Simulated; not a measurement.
# F6Ti2, RPBE: a self-consistent calculation at fixed positions

Program: an electronic-structure code (development build), plane waves with its own PAW datasets. The cell is strained, with displaced atoms. It was generated, and needn't be a real material.

## Input

Lengths are in Å, energies in eV and positions fractional. Keys for the starting density, mixing and convergence are left out.

```yaml
crystal:
  lattice:
    - [5.346953, -0.01021, -0.009055]
    - [-2.682318, 4.657137, -0.011774]
    - [-2.684002, 1.540026, 4.463547]
  atoms:
    - { symbol: F, position: [0.810798, 0.748177, 0.750797] }
    - { symbol: F, position: [0.252528, 0.31604, 0.744928] }
    - { symbol: F, position: [0.688876, 0.185521, 0.75456] }
    - { symbol: F, position: [0.189425, 0.247919, 0.248999] }
    - { symbol: F, position: [0.747952, 0.69009, 0.251551] }
    - { symbol: F, position: [0.308559, 0.808914, 0.249134] }
    - { symbol: Ti, position: [0.00102, 0.00115, 0.992591] }
    - { symbol: Ti, position: [0.501474, 0.499601, 0.503926] }
kpoints:
  mp_grid: { grid: [4, 4, 4], shift: [0.5, 0.5, 0.5] }
magnetization:
  spin_polarized: false
scf:
  occupations: { method: fermi_dirac }
  lower_state_search: "off"
hamiltonian:
  pseudopotentials: { kind: paw }
  xc: rpbe
basis:
  ecutwfc: 420
```

## Result

- Free energy: -9880.2590 eV per cell, -1235.0324 eV per atom (its zero depends on the PAW datasets)
- Energy extrapolated to zero smearing: -9880.1540 eV per cell
- Valence electrons: 66
- k-points at the start of the run: 32
- Spin: not polarised

Electrons near each atom are the smooth valence density's integral over a sphere (radii in Å: F 0.96, Ti 1.40). The spheres may overlap, only waves up to 11 Å⁻¹ are summed, and the values aren't ionic charges.

| Atom | Electrons |
|---|---|
| F 1 | 6.79 |
| F 2 | 6.79 |
| F 3 | 6.78 |
| F 4 | 6.77 |
| F 5 | 6.77 |
| F 6 | 6.78 |
| Ti 7 | 11.83 |
| Ti 8 | 11.89 |

Long-wave Fourier components of the smooth valence density, as the integral over the cell of the density times exp(-iG·r), in electrons:

| h k l | d, Å | Re | Im |
|---|---|---|---|
| 0 0 1 | 4.464 | 0.02 | 0.60 |
| 0 1 0 | 4.404 | -0.08 | 0.09 |
| 1 -1 -1 | 4.387 | -0.24 | -0.41 |
| 1 0 0 | 4.366 | -0.12 | -0.02 |
| 1 0 -1 | 3.819 | 27.1 | 0.05 |
| 1 -1 0 | 3.817 | 27.1 | 0.08 |
| 0 1 1 | 3.808 | 27.2 | -0.04 |
| 0 1 -1 | 2.727 | 4.70 | -0.05 |
| 1 -1 -2 | 2.715 | 4.21 | -0.04 |
| 1 0 1 | 2.704 | 4.36 | 0.17 |
| 1 -2 -1 | 2.687 | 1.58 | 0.40 |
| 1 1 0 | 2.678 | 1.67 | 0.14 |
| 2 -1 -1 | 2.674 | 1.46 | -0.57 |
| 1 0 -2 | 2.325 | 0.85 | -0.71 |

This state isn't known to be the ground state.
